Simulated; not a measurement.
# Ni4W, a composed functional: a self-consistent calculation at fixed positions

Program: an electronic-structure code (development build), plane waves with its own PAW datasets. The cell is a slab in vacuum. It was generated, and needn't be a real material.

## Input

Lengths are in Å, energies in eV and positions fractional. Keys for the starting density, mixing and convergence are left out.

```yaml
crystal:
  lattice:
    - [4.53158, 0.0, 0.0]
    - [-0.739339, 4.403737, 0.0]
    - [0.0, 0.0, 15.886889]
  atoms:
    - { symbol: Ni, position: [0.999295, 0.413553, 0.137219] }
    - { symbol: Ni, position: [0.525569, 0.666044, 0.09617] }
    - { symbol: Ni, position: [0.442965, 0.169727, 0.182887] }
    - { symbol: Ni, position: [0.649285, 0.170087, 0.017784] }
    - { symbol: W, position: [0.083635, 0.927759, 0.065943] }
kpoints:
  mp_grid: { grid: [4, 4, 1], shift: [0.0, 0.0, 0.0] }
magnetization:
  spin_polarized: false
scf:
  occupations: { method: methfessel_paxton, width: 0.0135 }
  lower_state_search: "off"
hamiltonian:
  pseudopotentials: { kind: paw }
  xc: { exchange: r2scan, correlation: pbe }
basis:
  ecutwfc: 500
```

## Result

- Free energy: -33764.7428 eV per cell, -6752.9486 eV per atom (its zero depends on the PAW datasets)
- Energy extrapolated to zero smearing: -33764.7428 eV per cell
- Valence electrons: 86
- k-points at the start of the run: 10
- Spin: not polarised

Electrons near each atom are the smooth valence density's integral over a sphere (radii in Å: Ni 1.38, W 1.40). The spheres may overlap, only waves up to 11 Å⁻¹ are summed, and the values aren't ionic charges.

| Atom | Electrons |
|---|---|
| Ni 1 | 17.57 |
| Ni 2 | 17.55 |
| Ni 3 | 17.24 |
| Ni 4 | 17.36 |
| W 5 | 12.17 |

Long-wave Fourier components of the smooth valence density, as the integral over the cell of the density times exp(-iG·r), in electrons:

| h k l | d, Å | Re | Im |
|---|---|---|---|
| 0 0 1 | 15.887 | 63.7 | -47.3 |
| 0 0 2 | 7.943 | 17.3 | -59.0 |
| 0 0 3 | 5.296 | -14.5 | -35.5 |
| 1 0 0 | 4.469 | -15.0 | 4.58 |
| 0 1 0 | 4.404 | 2.87 | -17.4 |
| 1 0 1 | 4.302 | -13.9 | 15.4 |
| 1 0 -1 | 4.302 | -5.71 | 0.05 |
| 0 1 1 | 4.244 | -7.02 | -5.97 |
| 0 1 -1 | 4.244 | 14.1 | -12.5 |
| 0 0 4 | 3.972 | -15.0 | -6.45 |
| 1 0 2 | 3.895 | -4.00 | 18.8 |
| 1 0 -2 | 3.895 | 0.68 | 7.43 |
| 0 1 2 | 3.852 | 1.69 | 11.0 |
| 0 1 -2 | 3.852 | 12.5 | -2.26 |

This state isn't known to be the ground state. Spin polarisation was switched off, and a magnetic state may lie much lower.
